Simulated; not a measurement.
# Mo2Br6, HSE06: a self-consistent calculation at fixed positions

Program: an electronic-structure code (development build), plane waves with its own PAW datasets. The cell is a known structure type with other elements put in, then strained and with its atoms displaced. It was generated, and needn't be a real material.

## Input

Lengths are in Å, energies in eV and positions fractional. Keys for the starting density, mixing and convergence are left out.

```yaml
crystal:
  lattice:
    - [3.083011, 4.903111, -0.095954]
    - [3.23762, -4.999763, -0.080066]
    - [4.459122, -0.055779, -6.283557]
  atoms:
    - { symbol: Mo, position: [0.209185, 0.886902, 0.006257] }
    - { symbol: Mo, position: [0.901261, 0.1808, 0.994463] }
    - { symbol: Br, position: [0.670207, 0.274918, 0.79581] }
    - { symbol: Br, position: [0.63717, 0.29427, 0.223379] }
    - { symbol: Br, position: [0.349985, 0.638749, 0.239681] }
    - { symbol: Br, position: [0.35095, 0.64037, 0.789613] }
    - { symbol: Br, position: [0.073646, 0.054144, 0.693541] }
    - { symbol: Br, position: [0.909008, 0.936302, 0.344278] }
kpoints:
  mp_grid: { grid: [2, 2, 2], shift: [0, 0, 0] }
magnetization:
  spin_polarized: false
scf:
  occupations: { method: fermi_dirac }
hamiltonian:
  pseudopotentials: { kind: paw }
  xc: hse06
basis:
  ecutwfc: 420
```

## Result

The hybrid ran on the mesh above. Its free energy and density were then corrected to a 4×4×3 mesh, by adding the change that a PBE run showed between the two meshes.

- Free energy: -26626.2938 eV per cell, -3328.2867 eV per atom (its zero depends on the PAW datasets)
- Valence electrons: 70
- k-points at the start of the run: 8
- Spin: not polarised

Electrons near each atom are the smooth valence density's integral over a sphere (radii in Å: Mo 1.40, Br 1.40). The spheres may overlap, only waves up to 11 Å⁻¹ are summed, and the values aren't ionic charges.

| Atom | Electrons |
|---|---|
| Mo 1 | 12.65 |
| Mo 2 | 12.74 |
| Br 3 | 6.54 |
| Br 4 | 6.21 |
| Br 5 | 6.18 |
| Br 6 | 6.26 |
| Br 7 | 6.10 |
| Br 8 | 6.09 |

Long-wave Fourier components of the smooth valence density, as its integral over the cell times exp(-iG·r), in electrons:

| h k l | d, Å | Re | Im |
|---|---|---|---|
| 0 0 1 | 6.157 | 22.9 | 0.07 |
| 0 1 1 | 5.258 | 11.3 | -3.10 |
| 1 0 1 | 5.125 | 8.85 | -2.30 |
| 1 -1 0 | 4.950 | -5.92 | 3.58 |
| 0 1 0 | 4.550 | 13.1 | -4.39 |
| 1 0 0 | 4.450 | 8.32 | -3.52 |
| 1 -1 1 | 3.866 | -11.4 | 0.44 |
| 1 -1 -1 | 3.849 | -10.6 | 0.61 |
| 0 1 2 | 3.608 | 11.1 | -0.89 |
| 1 0 2 | 3.571 | 9.82 | -2.39 |
| 0 0 2 | 3.079 | 1.51 | 2.58 |
| 1 1 1 | 3.074 | 17.9 | -8.12 |
| 1 1 2 | 3.048 | -3.17 | -8.24 |
| 0 1 -1 | 2.972 | 3.57 | -3.56 |

This state isn't known to be the ground state.
